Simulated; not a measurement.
# Te2Au2Rb2, PBE: a self-consistent calculation at fixed positions

Program: an electronic-structure code (development build), plane waves with its own PAW datasets. The cell is strained, with displaced atoms. It was generated, and needn't be a real material.

## Input

Lengths are in Å, energies in eV and positions fractional. Keys for the starting density, mixing and convergence are left out.

```yaml
crystal:
  lattice:
    - [5.869499, 0.004925, -0.005841]
    - [0.004213, 5.02068, -0.001631]
    - [-0.007089, -0.002314, 7.122559]
  atoms:
    - { symbol: Te, position: [0.275183, 0.980411, 0.323951] }
    - { symbol: Te, position: [0.72239, 0.01241, 0.753616] }
    - { symbol: Au, position: [0.981908, 0.975131, 0.038898] }
    - { symbol: Au, position: [0.486389, 0.061537, 0.004124] }
    - { symbol: Rb, position: [0.27278, 0.481993, 0.707571] }
    - { symbol: Rb, position: [0.773719, 0.545519, 0.332724] }
kpoints:
  mp_grid: { grid: [3, 4, 3], shift: [0.0, 0.0, 0.0] }
magnetization:
  spin_polarized: false
scf:
  occupations: { method: fermi_dirac }
  lower_state_search: "off"
hamiltonian:
  pseudopotentials: { kind: paw }
  xc: pbe
basis:
  ecutwfc: 420
```

## Result

- Free energy: -46796.0853 eV per cell, -7799.3475 eV per atom (its zero depends on the PAW datasets)
- Energy extrapolated to zero smearing: -46796.0849 eV per cell
- Valence electrons: 88
- k-points at the start of the run: 19
- Spin: not polarised

Electrons near each atom are the smooth valence density's integral over a sphere (radii in Å: Te 1.40, Au 1.40, Rb 1.40). The spheres may overlap, only waves up to 11 Å⁻¹ are summed, and the values aren't ionic charges.

| Atom | Electrons |
|---|---|
| Te 1 | 14.21 |
| Te 2 | 14.48 |
| Au 3 | 17.91 |
| Au 4 | 18.14 |
| Rb 5 | 7.47 |
| Rb 6 | 7.46 |

Long-wave Fourier components of the smooth valence density, as the integral over the cell of the density times exp(-iG·r), in electrons:

| h k l | d, Å | Re | Im |
|---|---|---|---|
| 0 0 1 | 7.122 | 22.3 | -2.42 |
| 1 0 0 | 5.870 | -4.53 | 0.39 |
| 0 1 0 | 5.021 | 43.4 | -1.83 |
| 1 0 -1 | 4.534 | 11.9 | 10.1 |
| 1 0 1 | 4.525 | -11.7 | -0.53 |
| 0 1 -1 | 4.105 | 21.9 | -1.30 |
| 0 1 1 | 4.102 | 31.2 | -7.79 |
| 1 1 0 | 3.818 | -3.40 | 8.28 |
| 1 -1 0 | 3.812 | -2.28 | -6.92 |
| 0 0 2 | 3.561 | 0.94 | 4.04 |
| 1 1 -1 | 3.368 | 27.6 | 14.4 |
| 1 1 1 | 3.363 | -25.9 | 11.4 |
| 1 -1 -1 | 3.362 | 29.1 | 1.60 |
| 1 -1 1 | 3.360 | -25.9 | -2.85 |

This state isn't known to be the ground state.
